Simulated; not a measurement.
# RhCuH2, a composed functional: a self-consistent calculation at fixed positions

Program: an electronic-structure code (development build), plane waves with its own PAW datasets. The cell is a known structure type with other elements put in, at an estimated volume. It was generated, and needn't be a real material.

## Input

Lengths are in Å, energies in eV and positions fractional. Keys for the starting density, mixing and convergence are left out.

```yaml
crystal:
  lattice:
    - [2.993502, 0.0, 0.0]
    - [-1.496751, 2.59245, 0.0]
    - [0.0, -1.728297, 5.570026]
  atoms:
    - { symbol: Rh, position: [0.5, 0.0, 0.5] }
    - { symbol: Cu, position: [0.0, 0.0, 0.0] }
    - { symbol: H, position: [0.111, 0.222, 0.333] }
    - { symbol: H, position: [0.889, 0.778, 0.667] }
kpoints:
  mp_grid: { grid: [4, 4, 2], shift: [0, 0, 0] }
magnetization:
  spin_polarized: false
scf:
  occupations: { method: fermi_dirac }
hamiltonian:
  pseudopotentials: { kind: paw }
  xc: { exchange: pbesol, correlation: pbesol, exx: { coeff: 0.185 } }
basis:
  ecutwfc: 420
```

## Result

The hybrid ran on the mesh above. Its free energy and density were then corrected to a 7×7×3 mesh, by adding the change that a PBEsol run showed between the two meshes.

- Free energy: -12979.4022 eV per cell, -3244.8506 eV per atom (its zero depends on the PAW datasets)
- Valence electrons: 38
- k-points at the start of the run: 14
- Spin: not polarised

Electrons near each atom are the smooth valence density's integral over a sphere (radii in Å: Rh 1.40, Cu 1.40, H 0.66). The spheres may overlap, only waves up to 11 Å⁻¹ are summed, and the values aren't ionic charges.

| Atom | Electrons |
|---|---|
| Rh 1 | 16.14 |
| Cu 2 | 18.18 |
| H 3 | 0.62 |
| H 4 | 0.62 |

Long-wave Fourier components of the smooth valence density, as its integral over the cell times exp(-iG·r), in electrons:

| h k l | d, Å | Re | Im |
|---|---|---|---|
| 0 0 1 | 5.570 | 1.81 | 0.00 |
| 0 0 2 | 2.785 | 23.4 | 0.00 |
| 0 1 -1 | 2.562 | 5.08 | 0.00 |
| 1 0 0 | 2.562 | 5.08 | 0.00 |
| 1 -1 0 | 2.562 | 5.08 | 0.00 |
| 0 1 0 | 2.476 | 22.2 | 0.00 |
| 1 0 -1 | 2.476 | 22.2 | 0.00 |
| 1 -1 1 | 2.476 | 22.2 | 0.00 |
| 0 1 -2 | 2.203 | 19.2 | 0.00 |
| 1 0 1 | 2.203 | 19.2 | 0.00 |
| 1 -1 -1 | 2.203 | 19.2 | 0.00 |
| 0 1 1 | 2.048 | 4.06 | 0.00 |
| 1 0 -2 | 2.048 | 4.05 | 0.00 |
| 1 -1 2 | 2.048 | 4.05 | 0.00 |

This state isn't known to be the ground state.
